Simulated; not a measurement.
# MgAl2H2, r2SCAN: a self-consistent calculation at fixed positions

Program: an electronic-structure code (development build), plane waves with its own PAW datasets. The cell is a known structure type with other elements put in, at an estimated volume. It was generated, and needn't be a real material.

## Input

Lengths are in Å, energies in eV and positions fractional. Keys for the starting density, mixing and convergence are left out.

```yaml
crystal:
  lattice:
    - [3.433662, 0.0, 0.0]
    - [-1.716831, 2.973638, 0.0]
    - [0.0, 0.0, 5.175058]
  atoms:
    - { symbol: Mg, position: [0.0, 0.0, 0.0] }
    - { symbol: Al, position: [0.3333, 0.6667, 0.7806] }
    - { symbol: Al, position: [0.6667, 0.3333, 0.2194] }
    - { symbol: H, position: [0.3569, 0.6431, 0.5805] }
    - { symbol: H, position: [0.6431, 0.3569, 0.4195] }
kpoints:
  mp_grid: { grid: [6, 6, 4], shift: [0.0, 0.0, 0.5] }
magnetization:
  spin_polarized: false
scf:
  occupations: { method: fermi_dirac }
  lower_state_search: "off"
hamiltonian:
  pseudopotentials: { kind: paw }
  xc: r2scan
basis:
  ecutwfc: 500
```

## Result

- Free energy: -3022.7849 eV per cell, -604.5570 eV per atom (its zero depends on the PAW datasets)
- Energy extrapolated to zero smearing: -3022.7538 eV per cell
- Valence electrons: 18
- k-points at the start of the run: 42
- Spin: not polarised

Electrons near each atom are the smooth valence density's integral over a sphere (radii in Å: Mg 1.40, Al 1.40, H 0.66). The spheres may overlap, only waves up to 11 Å⁻¹ are summed, and the values aren't ionic charges.

| Atom | Electrons |
|---|---|
| Mg 1 | 10.06 |
| Al 2 | 3.02 |
| Al 3 | 3.02 |
| H 4 | 0.94 |
| H 5 | 0.94 |

Long-wave Fourier components of the smooth valence density, as its integral over the cell times exp(-iG·r), in electrons:

| h k l | d, Å | Re | Im |
|---|---|---|---|
| 0 0 1 | 5.175 | 7.70 | 0.00 |
| 1 -1 0 | 2.974 | 6.26 | 0.00 |
| 0 1 0 | 2.974 | 5.61 | 0.00 |
| 1 0 0 | 2.974 | 5.61 | 0.00 |
| 0 0 2 | 2.587 | 7.33 | 0.00 |
| 1 -1 1 | 2.578 | 5.83 | 0.00 |
| 1 -1 -1 | 2.578 | 7.81 | 0.00 |
| 0 1 1 | 2.578 | 6.51 | 0.00 |
| 0 1 -1 | 2.578 | 8.22 | 0.00 |
| 1 0 1 | 2.578 | 8.22 | 0.00 |
| 1 0 -1 | 2.578 | 6.51 | 0.00 |
| 1 -1 2 | 1.952 | 6.49 | 0.00 |
| 1 -1 -2 | 1.952 | 4.09 | 0.00 |
| 0 1 2 | 1.952 | 6.01 | 0.00 |

This state isn't known to be the ground state.
